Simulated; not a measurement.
# S4InGe, r2SCAN with spin-orbit coupling: a self-consistent calculation at fixed positions

Program: an electronic-structure code (development build), plane waves with its own PAW datasets. The cell is a known structure type with other elements put in, at an estimated volume. It was generated, and needn't be a real material.

## Input

Lengths are in Å, energies in eV and positions fractional. Keys for the starting density, mixing and convergence are left out.

```yaml
crystal:
  lattice:
    - [0.0, 5.61442, 0.0]
    - [5.61442, 0.0, 0.0]
    - [2.80721, 2.80721, -4.52209]
  atoms:
    - { symbol: S, position: [0.3691, 0.4359, 0.7396] }
    - { symbol: S, position: [0.5641, 0.1087, 0.2604] }
    - { symbol: S, position: [0.8913, 0.8245, 0.7396] }
    - { symbol: S, position: [0.1755, 0.6309, 0.2604] }
    - { symbol: In, position: [0.0, 0.0, 0.0] }
    - { symbol: Ge, position: [0.25, 0.75, 0.5] }
kpoints:
  mp_grid: { grid: [4, 4, 4], shift: [0.0, 0.0, 0.5] }
magnetization:
  noncollinear: true
  spin_orbit: true
scf:
  occupations: { method: fermi_dirac }
hamiltonian:
  pseudopotentials: { kind: paw_fr }
  xc: r2scan
basis:
  ecutwfc: 500
```

## Result

- Free energy: -13525.1587 eV per cell, -2254.1931 eV per atom (its zero depends on the PAW datasets)
- Energy extrapolated to zero smearing: -13525.0691 eV per cell
- Valence electrons: 51
- k-points at the start of the run: 12
- Spin: spinor wavefunctions, with every site's spin moment under 0.01 μB

Electrons near each atom are the smooth valence density's integral over a sphere (radii in Å: S 1.32, In 1.40, Ge 1.40). The spheres may overlap, only waves up to 11 Å⁻¹ are summed, and the values aren't ionic charges.

| Atom | Electrons |
|---|---|
| S 1 | 5.48 |
| S 2 | 5.48 |
| S 3 | 5.48 |
| S 4 | 5.48 |
| In 5 | 11.51 |
| Ge 6 | 14.38 |

Long-wave Fourier components of the smooth valence density, as its integral over the cell times exp(-iG·r), in electrons:

| h k l | d, Å | Re | Im |
|---|---|---|---|
| 0 1 0 | 4.770 | 8.35 | 14.2 |
| 0 1 1 | 4.770 | 8.35 | -14.2 |
| 1 0 0 | 4.770 | 8.35 | -14.2 |
| 1 0 1 | 4.770 | 8.35 | 14.2 |
| 0 0 1 | 4.522 | -2.83 | 0.00 |
| 1 1 1 | 3.970 | -2.20 | 0.00 |
| 1 -1 0 | 3.970 | -2.20 | 0.00 |
| 1 1 0 | 2.983 | 17.1 | 9.77 |
| 1 1 2 | 2.983 | 17.1 | -9.77 |
| 1 -1 1 | 2.983 | 17.1 | 9.77 |
| 1 -1 -1 | 2.983 | 17.1 | -9.77 |
| 0 2 1 | 2.807 | 8.27 | 0.00 |
| 2 0 1 | 2.807 | 8.27 | 0.00 |
| 0 1 2 | 2.656 | 7.56 | 7.75 |

A later search on this cell and these settings reached a state 1.4 meV per atom lower, so the state above isn't the ground state.
